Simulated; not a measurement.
# N2Nb2Cr2, PBE with spin-orbit coupling: a self-consistent calculation at fixed positions

Program: an electronic-structure code (development build), plane waves with its own PAW datasets. The cell matches entry 1528599 of the Crystallography Open Database, at 0.974 times its volume per atom.

## Input

Lengths are in Å, energies in eV and positions fractional. Keys for the starting density, mixing and convergence are left out.

```yaml
crystal:
  lattice:
    - [3.010502, 0.0, 0.0]
    - [0.0, 3.010502, 0.0]
    - [0.0, 0.0, 7.326514]
  atoms:
    - { symbol: "N", position: [0.0, 0.5, 0.35] }
    - { symbol: "N", position: [0.5, 0.0, 0.65] }
    - { symbol: Nb, position: [0.0, 0.5, 0.669] }
    - { symbol: Nb, position: [0.5, 0.0, 0.331] }
    - { symbol: Cr, position: [0.0, 0.5, 0.088] }
    - { symbol: Cr, position: [0.5, 0.0, 0.912] }
kpoints:
  mp_grid: { grid: [6, 6, 3], shift: [0.0, 0.0, 0.5] }
magnetization:
  noncollinear: true
  spin_orbit: true
scf:
  occupations: { method: cold, width: 0.014 }
hamiltonian:
  pseudopotentials: { kind: paw_fr }
  xc: pbe
basis:
  ecutwfc: 420
```

## Result

- Free energy: -16634.6851 eV per cell, -2772.4475 eV per atom (its zero depends on the PAW datasets)
- Energy extrapolated to zero smearing: -16634.6849 eV per cell
- Valence electrons: 64
- k-points at the start of the run: 20
- Spin: spinor wavefunctions, with every site's spin moment under 0.01 μB

Electrons near each atom are the smooth valence density's integral over a sphere (radii in Å: N 1.02, Nb 1.40, Cr 1.40). The spheres may overlap, only waves up to 11 Å⁻¹ are summed, and the values aren't ionic charges.

| Atom | Electrons |
|---|---|
| N 1 | 5.19 |
| N 2 | 5.19 |
| Nb 3 | 11.82 |
| Nb 4 | 11.82 |
| Cr 5 | 14.03 |
| Cr 6 | 14.03 |

Long-wave Fourier components of the smooth valence density, as its integral over the cell times exp(-iG·r), in electrons:

| h k l | d, Å | Re | Im |
|---|---|---|---|
| 0 0 1 | 7.327 | 5.50 | 0.00 |
| 0 0 2 | 3.663 | -1.52 | 0.00 |
| 0 1 1 | 2.785 | 0.00 | 3.60 |
| 0 1 -1 | 2.785 | 0.00 | -3.60 |
| 1 0 1 | 2.785 | 0.00 | -3.60 |
| 1 0 -1 | 2.785 | 0.00 | 3.60 |
| 0 0 3 | 2.442 | 14.2 | 0.00 |
| 0 1 2 | 2.326 | 0.00 | 16.8 |
| 0 1 -2 | 2.326 | 0.00 | -16.8 |
| 1 0 2 | 2.326 | 0.00 | -16.8 |
| 1 0 -2 | 2.326 | 0.00 | 16.8 |
| 1 1 0 | 2.129 | -26.9 | 0.00 |
| 1 -1 0 | 2.129 | -26.9 | 0.00 |
| 1 1 1 | 2.044 | -5.06 | 0.00 |

This state isn't known to be the ground state.
